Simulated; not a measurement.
# Ag3Tb2, LDA: a self-consistent calculation at fixed positions

Program: an electronic-structure code (development build), plane waves with its own PAW datasets. The cell is a known structure type with other elements put in, at an estimated volume. It was generated, and needn't be a real material.

## Input

Lengths are in Å, energies in eV and positions fractional. Keys for the starting density, mixing and convergence are left out.

```yaml
crystal:
  lattice:
    - [2.25846244, 3.91176917, 0.0]
    - [-2.25846244, 3.91176917, 0.0]
    - [0.0, 0.0, 6.96468509]
  atoms:
    - { symbol: Ag, position: [0.0, 0.0, 0.0] }
    - { symbol: Ag, position: [0.3333, 0.3334, 0.6488] }
    - { symbol: Ag, position: [0.6667, 0.6666, 0.3512] }
    - { symbol: Tb, position: [0.3333, 0.3334, 0.2422] }
    - { symbol: Tb, position: [0.6667, 0.6666, 0.7578] }
kpoints:
  mp_grid: { grid: [5, 5, 3], shift: [0.0, 0.0, 0.5] }
magnetization:
  spin_polarized: false
scf:
  occupations: { method: cold, width: 0.0142 }
  lower_state_search: "off"
hamiltonian:
  pseudopotentials: { kind: paw }
  xc: lda
basis:
  ecutwfc: 420
```

## Result

- Free energy: -41830.0312 eV per cell, -8366.0062 eV per atom (its zero depends on the PAW datasets)
- Energy extrapolated to zero smearing: -41830.0286 eV per cell
- Valence electrons: 95
- k-points at the start of the run: 24
- Spin: not polarised

Electrons near each atom are the smooth valence density's integral over a sphere (radii in Å: Ag 1.40, Tb 1.40). The spheres may overlap, only waves up to 11 Å⁻¹ are summed, and the values aren't ionic charges.

| Atom | Electrons |
|---|---|
| Ag 1 | 18.08 |
| Ag 2 | 18.24 |
| Ag 3 | 18.24 |
| Tb 4 | 16.99 |
| Tb 5 | 16.99 |

Long-wave Fourier components of the smooth valence density, as its integral over the cell times exp(-iG·r), in electrons:

| h k l | d, Å | Re | Im |
|---|---|---|---|
| 0 0 1 | 6.965 | -1.66 | 0.00 |
| 0 1 0 | 3.912 | -13.8 | 0.00 |
| 1 0 0 | 3.912 | -13.8 | 0.00 |
| 1 1 0 | 3.912 | -13.8 | 0.00 |
| 0 0 2 | 3.482 | -20.0 | 0.00 |
| 0 1 1 | 3.411 | 18.4 | 0.00 |
| 0 1 -1 | 3.411 | 24.1 | 0.00 |
| 1 1 1 | 3.411 | 24.1 | 0.00 |
| 1 1 -1 | 3.411 | 18.4 | 0.00 |
| 1 0 1 | 3.411 | 18.4 | 0.00 |
| 1 0 -1 | 3.411 | 24.1 | 0.00 |
| 0 1 2 | 2.601 | 4.67 | 0.00 |
| 0 1 -2 | 2.601 | 45.1 | 0.00 |
| 1 0 2 | 2.601 | 4.65 | 0.00 |

This state isn't known to be the ground state.
